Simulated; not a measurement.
# Ag8Cl8, a composed functional: a self-consistent calculation at fixed positions

Program: an electronic-structure code (development build), plane waves with its own PAW datasets. The cell is a known structure type with other elements put in, then strained and with its atoms displaced. It was generated, and needn't be a real material.

## Input

Lengths are in Å, energies in eV and positions fractional. Keys for the starting density, mixing and convergence are left out.

```yaml
crystal:
  lattice:
    - [0.038666, 3.837457, -0.007431]
    - [5.905191, -1.860507, 0.032185]
    - [-0.541409, 1.946825, -16.998725]
  atoms:
    - { symbol: Ag, position: [0.052676, 0.776005, 0.660413] }
    - { symbol: Ag, position: [0.886693, 0.196536, 0.350899] }
    - { symbol: Ag, position: [0.13454, 0.354233, 0.011066] }
    - { symbol: Ag, position: [0.873467, 0.657553, 0.989834] }
    - { symbol: Cl, position: [0.421552, 0.043647, 0.109656] }
    - { symbol: Cl, position: [0.573392, 0.978611, 0.880308] }
    - { symbol: Cl, position: [0.277004, 0.926206, 0.324883] }
    - { symbol: Cl, position: [0.71645, 0.050948, 0.691959] }
    - { symbol: Ag, position: [0.143555, 0.82814, 0.489526] }
    - { symbol: Ag, position: [0.810474, 0.162741, 0.494593] }
    - { symbol: Ag, position: [0.184288, 0.253356, 0.838278] }
    - { symbol: Ag, position: [0.71415, 0.76396, 0.15236] }
    - { symbol: Cl, position: [0.447234, 0.472626, 0.616938] }
    - { symbol: Cl, position: [0.567133, 0.502573, 0.376966] }
    - { symbol: Cl, position: [0.097364, 0.445827, 0.196093] }
    - { symbol: Cl, position: [0.873123, 0.55172, 0.807097] }
kpoints:
  mp_grid: { grid: [5, 3, 1], shift: [0.0, 0.5, 0.5] }
magnetization:
  spin_polarized: false
scf:
  occupations: { method: fermi_dirac }
  lower_state_search: "off"
hamiltonian:
  pseudopotentials: { kind: paw }
  xc: { exchange: r2scan, correlation: pbesol }
basis:
  ecutwfc: 500
```

## Result

- Free energy: -69596.2215 eV per cell, -4349.7638 eV per atom (its zero depends on the PAW datasets)
- Energy extrapolated to zero smearing: -69596.1108 eV per cell
- Valence electrons: 208
- k-points at the start of the run: 8
- Spin: not polarised

Electrons near each atom are the smooth valence density's integral over a sphere (radii in Å: Ag 1.40, Cl 1.28). The spheres may overlap, only waves up to 11 Å⁻¹ are summed, and the values aren't ionic charges.

| Atom | Electrons |
|---|---|
| Ag 1 | 17.88 |
| Ag 2 | 18.01 |
| Ag 3 | 17.87 |
| Ag 4 | 17.88 |
| Cl 5 | 6.17 |
| Cl 6 | 6.17 |
| Cl 7 | 6.21 |
| Cl 8 | 6.20 |
| Ag 9 | 17.80 |
| Ag 10 | 17.90 |
| Ag 11 | 17.84 |
| Ag 12 | 17.83 |
| Cl 13 | 6.15 |
| Cl 14 | 6.17 |
| Cl 15 | 6.15 |
| Cl 16 | 6.17 |

Long-wave Fourier components of the smooth valence density, as its integral over the cell times exp(-iG·r), in electrons:

| h k l | d, Å | Re | Im |
|---|---|---|---|
| 0 0 1 | 16.992 | -1.02 | -0.23 |
| 0 0 2 | 8.496 | 27.7 | 4.68 |
| 0 1 0 | 5.920 | 6.04 | 0.80 |
| 0 0 3 | 5.664 | 1.16 | -13.2 |
| 0 1 -1 | 5.657 | -30.4 | 4.24 |
| 0 1 1 | 5.525 | -31.4 | -1.99 |
| 0 1 -2 | 4.945 | -48.8 | -3.19 |
| 0 1 2 | 4.773 | 41.1 | 3.45 |
| 0 0 4 | 4.248 | -2.91 | 4.64 |
| 0 1 -3 | 4.172 | -15.9 | 8.91 |
| 0 1 3 | 4.017 | -25.3 | -3.09 |
| 1 0 0 | 3.653 | 49.0 | 7.93 |
| 1 0 1 | 3.647 | 14.3 | 4.25 |
| 1 -1 1 | 3.614 | 44.9 | 10.4 |

This state isn't known to be the ground state.
